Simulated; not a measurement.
# Fe2O6La2, r2SCAN: a self-consistent calculation at fixed positions

Program: an electronic-structure code (development build), plane waves with its own PAW datasets. The cell is a known structure type with other elements put in, at an estimated volume. It was generated, and needn't be a real material.

## Input

Lengths are in Å, energies in eV and positions fractional. Keys for the starting density, mixing and convergence are left out.

```yaml
crystal:
  lattice:
    - [3.94438193, 0.0, 0.0]
    - [0.0, 3.94438193, 0.0]
    - [0.0, 0.0, 7.88876385]
  atoms:
    - { symbol: Fe, position: [0.0, 0.0, 0.0], spin: 5.0 }
    - { symbol: Fe, position: [0.0, 0.0, 0.5], spin: -5.0 }
    - { symbol: O, position: [0.5, 0.0, 0.0] }
    - { symbol: O, position: [0.5, 0.0, 0.5] }
    - { symbol: O, position: [0.0, 0.5, 0.0] }
    - { symbol: O, position: [0.0, 0.5, 0.5] }
    - { symbol: O, position: [0.0, 0.0, 0.25] }
    - { symbol: O, position: [0.0, 0.0, 0.75] }
    - { symbol: La, position: [0.5, 0.5, 0.25] }
    - { symbol: La, position: [0.5, 0.5, 0.75] }
kpoints:
  mp_grid: { grid: [5, 5, 3], shift: [0.0, 0.0, 0.0] }
magnetization:
  spin_polarized: true
scf:
  occupations: { method: fermi_dirac }
hamiltonian:
  pseudopotentials: { kind: paw }
  xc: r2scan
basis:
  ecutwfc: 500
```

## Result

- Free energy: -24923.8111 eV per cell, -2492.3811 eV per atom (its zero depends on the PAW datasets)
- Energy extrapolated to zero smearing: -24923.7841 eV per cell
- Valence electrons: 90
- k-points at the start of the run: 12
- Spin: collinear
- Total spin moment of the cell: about 0.0 μB

Electrons near each atom are the smooth valence density's integral over a sphere (radii in Å: Fe 1.40, O 0.95, La 1.40). The spheres may overlap, only waves up to 11 Å⁻¹ are summed, and the values aren't ionic charges. The spin moments are the program's own, from other spheres that don't overlap.

| Atom | Electrons | Spin moment, μB |
|---|---|---|
| Fe 1 | 16.23 | 3.71 |
| Fe 2 | 16.23 | -3.71 |
| O 3 | 5.74 | 0.17 |
| O 4 | 5.74 | -0.17 |
| O 5 | 5.74 | 0.17 |
| O 6 | 5.74 | -0.17 |
| O 7 | 5.74 | 0.00 |
| O 8 | 5.74 | 0.00 |
| La 9 | 8.01 | 0.00 |
| La 10 | 8.01 | 0.00 |

Long-wave Fourier components of the smooth valence density, as the integral over the cell of the density times exp(-iG·r), in electrons:

| h k l | d, Å | Re | Im |
|---|---|---|---|
| 0 1 0 | 3.944 | 24.3 | 0.00 |
| 1 0 0 | 3.944 | 24.3 | 0.00 |
| 0 0 2 | 3.944 | 24.3 | 0.00 |
| 1 1 0 | 2.789 | 19.8 | 0.00 |
| 1 -1 0 | 2.789 | 19.8 | 0.00 |
| 0 1 2 | 2.789 | 19.8 | 0.00 |
| 0 1 -2 | 2.789 | 19.8 | 0.00 |
| 1 0 2 | 2.789 | 19.8 | 0.00 |
| 1 0 -2 | 2.789 | 19.8 | 0.00 |
| 1 1 2 | 2.277 | -7.23 | 0.00 |
| 1 1 -2 | 2.277 | -7.23 | 0.00 |
| 1 -1 2 | 2.277 | -7.23 | 0.00 |
| 1 -1 -2 | 2.277 | -7.23 | 0.00 |
| 0 2 0 | 1.972 | 37.0 | 0.00 |

This state isn't known to be the ground state.
